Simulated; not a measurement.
# Cu5Tb, PBE: a self-consistent calculation at fixed positions

Program: an electronic-structure code (development build), plane waves with its own PAW datasets. The cell is a known structure type with other elements put in, at an estimated volume. It was generated, and needn't be a real material.

## Input

Lengths are in Å, energies in eV and positions fractional. Keys for the starting density, mixing and convergence are left out.

```yaml
crystal:
  lattice:
    - [0.0, 3.506826, 3.506826]
    - [3.506826, 0.0, 3.506826]
    - [3.506826, 3.506826, 0.0]
  atoms:
    - { symbol: Cu, position: [0.625, 0.625, 0.625] }
    - { symbol: Cu, position: [0.125, 0.625, 0.625] }
    - { symbol: Cu, position: [0.625, 0.625, 0.125] }
    - { symbol: Cu, position: [0.625, 0.125, 0.625] }
    - { symbol: Tb, position: [0.0, 0.0, 0.0] }
    - { symbol: Cu, position: [0.25, 0.25, 0.25] }
kpoints:
  mp_grid: { grid: [5, 5, 5], shift: [0.0, 0.0, 0.0] }
magnetization:
  spin_polarized: false
scf:
  occupations: { method: fermi_dirac }
  lower_state_search: "off"
hamiltonian:
  pseudopotentials: { kind: paw }
  xc: pbe
basis:
  ecutwfc: 420
```

## Result

- Free energy: -43065.3921 eV per cell, -7177.5654 eV per atom (its zero depends on the PAW datasets)
- Energy extrapolated to zero smearing: -43064.9597 eV per cell
- Valence electrons: 114
- k-points at the start of the run: 10
- Spin: not polarised

Electrons near each atom are the smooth valence density's integral over a sphere (radii in Å: Cu 1.40, Tb 1.40). The spheres may overlap, only waves up to 11 Å⁻¹ are summed, and the values aren't ionic charges.

| Atom | Electrons |
|---|---|
| Cu 1 | 18.77 |
| Cu 2 | 18.77 |
| Cu 3 | 18.77 |
| Cu 4 | 18.77 |
| Tb 5 | 16.80 |
| Cu 6 | 18.17 |

Long-wave Fourier components of the smooth valence density, as its integral over the cell times exp(-iG·r), in electrons:

| h k l | d, Å | Re | Im |
|---|---|---|---|
| 0 0 1 | 4.049 | -8.89 | 6.73 |
| 0 1 0 | 4.049 | -8.89 | 6.73 |
| 1 0 0 | 4.049 | -8.89 | 6.73 |
| 1 1 1 | 4.049 | -8.89 | -6.73 |
| 0 1 1 | 3.507 | -2.57 | 0.00 |
| 1 0 1 | 3.507 | -2.57 | 0.00 |
| 1 1 0 | 3.507 | -2.57 | 0.00 |
| 0 1 -1 | 2.480 | 23.0 | 0.00 |
| 1 0 -1 | 2.480 | 23.0 | 0.00 |
| 1 1 2 | 2.480 | 23.0 | 0.00 |
| 1 2 1 | 2.480 | 23.0 | 0.00 |
| 1 -1 0 | 2.480 | 23.0 | 0.00 |
| 2 1 1 | 2.480 | 23.0 | 0.00 |
| 0 1 2 | 2.115 | 25.0 | 28.6 |

This state isn't known to be the ground state.
